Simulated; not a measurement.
# NaFeZr2F11, a composed functional: a self-consistent calculation at fixed positions

Program: an electronic-structure code (development build), plane waves with its own PAW datasets. The cell is strained, with displaced atoms. It was generated, and needn't be a real material.

## Input

Lengths are in Å, energies in eV and positions fractional. Keys for the starting density, mixing and convergence are left out.

```yaml
crystal:
  lattice:
    - [4.73906, 3.481965, 0.064354]
    - [4.449762, -3.09247, -0.063943]
    - [3.472155, 0.014649, -7.4507]
  atoms:
    - { symbol: Na, position: [0.009406, 0.999113, 0.001609] }
    - { symbol: Fe, position: [0.995939, 0.016032, 0.494278] }
    - { symbol: Zr, position: [0.491815, 0.512024, 0.766709] }
    - { symbol: Zr, position: [0.495583, 0.509237, 0.236639] }
    - { symbol: F, position: [0.495576, 0.509155, 0.511115] }
    - { symbol: F, position: [0.328359, 0.669366, 0.007555] }
    - { symbol: F, position: [0.673973, 0.327517, 0.997227] }
    - { symbol: F, position: [0.255064, 0.265007, 0.342972] }
    - { symbol: F, position: [0.746805, 0.749326, 0.651533] }
    - { symbol: F, position: [0.241884, 0.284815, 0.884349] }
    - { symbol: F, position: [0.731374, 0.753775, 0.096952] }
    - { symbol: F, position: [0.220127, 0.802793, 0.697618] }
    - { symbol: F, position: [0.185169, 0.783822, 0.302847] }
    - { symbol: F, position: [0.778677, 0.207188, 0.303403] }
    - { symbol: F, position: [0.811026, 0.21703, 0.688377] }
kpoints:
  mp_grid: { grid: [4, 4, 3], shift: [0.0, 0.0, 0.0] }
magnetization:
  spin_polarized: false
scf:
  occupations: { method: gaussian, width: 0.0129 }
  lower_state_search: "off"
hamiltonian:
  pseudopotentials: { kind: paw }
  xc: { exchange: r2scan, correlation: pbe }
basis:
  ecutwfc: 500
```

## Result

- Free energy: -23289.3597 eV per cell, -1552.6240 eV per atom (its zero depends on the PAW datasets)
- Energy extrapolated to zero smearing: -23289.3597 eV per cell
- Valence electrons: 126
- k-points at the start of the run: 26
- Spin: not polarised

Electrons near each atom are the smooth valence density's integral over a sphere (radii in Å: Na 1.40, Fe 1.40, Zr 1.40, F 0.96). The spheres may overlap, only waves up to 11 Å⁻¹ are summed, and the values aren't ionic charges.

| Atom | Electrons |
|---|---|
| Na 1 | 8.47 |
| Fe 2 | 15.04 |
| Zr 3 | 10.23 |
| Zr 4 | 10.17 |
| F 5 | 6.79 |
| F 6 | 6.80 |
| F 7 | 6.78 |
| F 8 | 6.77 |
| F 9 | 6.76 |
| F 10 | 6.78 |
| F 11 | 6.77 |
| F 12 | 6.81 |
| F 13 | 6.78 |
| F 14 | 6.79 |
| F 15 | 6.76 |

Long-wave Fourier components of the smooth valence density, as its integral over the cell times exp(-iG·r), in electrons:

| h k l | d, Å | Re | Im |
|---|---|---|---|
| 0 0 1 | 7.447 | -3.89 | 0.07 |
| 1 0 0 | 5.396 | -1.93 | -0.85 |
| 1 0 1 | 4.987 | -11.8 | -1.06 |
| 0 1 0 | 4.924 | -3.71 | 0.14 |
| 0 1 1 | 4.764 | -12.1 | 0.72 |
| 1 1 1 | 4.532 | -5.77 | -0.04 |
| 1 1 0 | 4.151 | 53.9 | -1.06 |
| 1 0 -1 | 3.936 | -7.00 | -0.43 |
| 0 0 2 | 3.723 | 3.83 | -0.48 |
| 0 1 -1 | 3.663 | -6.53 | 2.75 |
| 1 1 2 | 3.642 | 2.48 | -2.01 |
| 1 0 2 | 3.489 | 37.3 | 4.69 |
| 0 1 2 | 3.473 | 38.5 | -1.14 |
| 1 -1 0 | 3.276 | 33.4 | 5.31 |

This state isn't known to be the ground state.
